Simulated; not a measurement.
# Zr3GaB, a composed functional: a self-consistent calculation at fixed positions

Program: an electronic-structure code (development build), plane waves with its own PAW datasets. The cell is a slab in vacuum. It was generated, and needn't be a real material.

## Input

Lengths are in Å, energies in eV and positions fractional. Keys for the starting density, mixing and convergence are left out.

```yaml
crystal:
  lattice:
    - [4.337119, 0.0, 0.0]
    - [-0.0138, -4.374082, 0.0]
    - [0.0, 0.0, 19.44657526]
  atoms:
    - { symbol: Zr, position: [0.982581, 0.483774, 0.44388418] }
    - { symbol: Zr, position: [0.530482, 0.508653, 0.55845768] }
    - { symbol: Zr, position: [0.479656, 0.006849, 0.43709496] }
    - { symbol: Ga, position: [0.982703, 0.045951, 0.56290504] }
    - { symbol: B, position: [0.484095, 0.481036, 0.44170793] }
kpoints:
  mp_grid: { grid: [4, 4, 1], shift: [0.0, 0.0, 0.0] }
magnetization:
  spin_polarized: false
scf:
  occupations: { method: fermi_dirac }
  lower_state_search: "off"
hamiltonian:
  pseudopotentials: { kind: paw }
  xc: { exchange: slater, correlation: pbe }
efield:
  axis: 3
  dipole_correction: true
basis:
  ecutwfc: 420
```

## Result

- Free energy: -15913.0680 eV per cell, -3182.6136 eV per atom (its zero depends on the PAW datasets)
- Energy extrapolated to zero smearing: -15913.0078 eV per cell
- Valence electrons: 52
- k-points at the start of the run: 10
- Spin: not polarised

Electrons near each atom are the smooth valence density's integral over a sphere (radii in Å: Zr 1.40, Ga 1.40, B 1.15). The spheres may overlap, only waves up to 11 Å⁻¹ are summed, and the values aren't ionic charges.

| Atom | Electrons |
|---|---|
| Zr 1 | 10.31 |
| Zr 2 | 9.96 |
| Zr 3 | 10.26 |
| Ga 4 | 11.90 |
| B 5 | 3.31 |

Long-wave Fourier components of the smooth valence density, as its integral over the cell times exp(-iG·r), in electrons:

| h k l | d, Å | Re | Im |
|---|---|---|---|
| 0 0 1 | 19.447 | -47.5 | -0.48 |
| 0 0 2 | 9.723 | 35.4 | 0.67 |
| 0 0 3 | 6.482 | -19.2 | -0.50 |
| 0 0 4 | 4.862 | 2.74 | 0.10 |
| 0 1 0 | 4.374 | 0.00 | -4.14 |
| 1 0 0 | 4.337 | 0.61 | 2.39 |
| 0 1 1 | 4.268 | 0.70 | 5.42 |
| 0 1 -1 | 4.268 | -0.31 | 2.16 |
| 1 0 1 | 4.233 | -1.75 | 0.20 |
| 1 0 -1 | 4.233 | 0.57 | -4.62 |
| 0 1 2 | 3.989 | -1.63 | -5.80 |
| 0 1 -2 | 3.989 | 0.19 | 0.15 |
| 1 0 2 | 3.961 | 2.58 | -2.53 |
| 1 0 -2 | 3.961 | -1.54 | 5.94 |

This state isn't known to be the ground state.
